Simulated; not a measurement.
# Ti2S2Br2, PBEsol +U: a self-consistent calculation at fixed positions

Program: an electronic-structure code (development build), plane waves with its own PAW datasets. The cell is a known structure type with other elements put in, then strained and with its atoms displaced. It was generated, and needn't be a real material.

## Input

Lengths are in Å, energies in eV and positions fractional. Keys for the starting density, mixing and convergence are left out.

```yaml
crystal:
  lattice:
    - [4.172435, 0.000231, -0.000165]
    - [0.000197, 3.558109, 5.3e-05]
    - [-0.000349, 0.000132, 8.851856]
  atoms:
    - { symbol: Ti, position: [0.00517, 0.507904, 0.08989], spin: 1, spin_axis: [-4.0e-05, 1.0e-05, 1.0] }
    - { symbol: Ti, position: [0.493928, 0.028286, 0.929158], spin: -1, spin_axis: [-4.0e-05, 1.0e-05, 1.0] }
    - { symbol: S, position: [0.996208, 0.99211, 0.937616] }
    - { symbol: S, position: [0.495979, 0.522584, 0.053095] }
    - { symbol: Br, position: [0.003795, 0.992272, 0.33746] }
    - { symbol: Br, position: [0.48502, 0.528092, 0.664376] }
kpoints:
  mp_grid: { grid: [4, 5, 2], shift: [0.5, 0.5, 0.0] }
magnetization:
  noncollinear: true
  spin_orbit: false
scf:
  occupations: { method: gaussian, width: 0.0112 }
hamiltonian:
  pseudopotentials: { kind: paw }
  xc: pbesol
  hubbard:
    projectors: all-electron-ortho-atomic
    sites: [{ species: Ti, l: d, u_eff: 6.07 }]
basis:
  ecutwfc: 420
```

## Result

- Free energy: -12182.6594 eV per cell, -2030.4432 eV per atom (its zero depends on the PAW datasets)
- Energy extrapolated to zero smearing: -12182.6594 eV per cell
- Valence electrons: 50
- k-points at the start of the run: 40
- Spin: spinor wavefunctions
- Total spin moment of the cell: about (0.0, 0.0, 0.0) μB

Electrons near each atom are the smooth valence density's integral over a sphere (radii in Å: Ti 1.40, S 1.32, Br 1.40). The spheres may overlap, only waves up to 11 Å⁻¹ are summed, and the values aren't ionic charges. The spin moments are the program's own, under a smooth weight round each atom that overlaps its neighbours', so an atom can show some of a neighbour's spin and they needn't add up to the total.

| Atom | Electrons | Spin moment (x, y, z), μB |
|---|---|---|
| Ti 1 | 11.76 | 0.00, 0.00, 0.70 |
| Ti 2 | 12.14 | 0.00, 0.00, -0.71 |
| S 3 | 6.14 | 0.00, 0.00, -0.01 |
| S 4 | 6.33 | 0.00, 0.00, -0.02 |
| Br 5 | 6.02 | 0.00, 0.00, -0.01 |
| Br 6 | 5.99 | 0.00, 0.00, 0.03 |

Eigenvalues of the Hubbard occupation matrices (spin and orbital together):

- Ti 1 3d: 0.08 0.12 0.12 0.13 0.14 0.25 0.27 0.36 0.39 0.93
- Ti 2 3d: 0.10 0.12 0.14 0.14 0.19 0.26 0.29 0.37 0.41 0.90

Long-wave Fourier components of the smooth valence density, as its integral over the cell times exp(-iG·r), in electrons:

| h k l | d, Å | Re | Im |
|---|---|---|---|
| 0 0 1 | 8.852 | 22.9 | -0.79 |
| 0 0 2 | 4.426 | 11.5 | -0.79 |
| 1 0 0 | 4.172 | -0.04 | -1.17 |
| 1 0 -1 | 3.774 | -0.79 | 12.1 |
| 1 0 1 | 3.774 | -0.50 | -12.7 |
| 0 1 0 | 3.558 | 0.00 | 0.47 |
| 0 1 1 | 3.301 | 0.79 | 3.07 |
| 0 1 -1 | 3.301 | -0.24 | -4.55 |
| 1 0 -2 | 3.036 | -1.37 | 3.58 |
| 1 0 2 | 3.036 | -1.96 | -3.84 |
| 0 0 3 | 2.951 | 9.19 | -0.05 |
| 0 1 2 | 2.773 | 2.81 | 18.0 |
| 0 1 -2 | 2.773 | -0.46 | -19.3 |
| 1 1 0 | 2.708 | -4.26 | 1.27 |

This state isn't known to be the ground state.
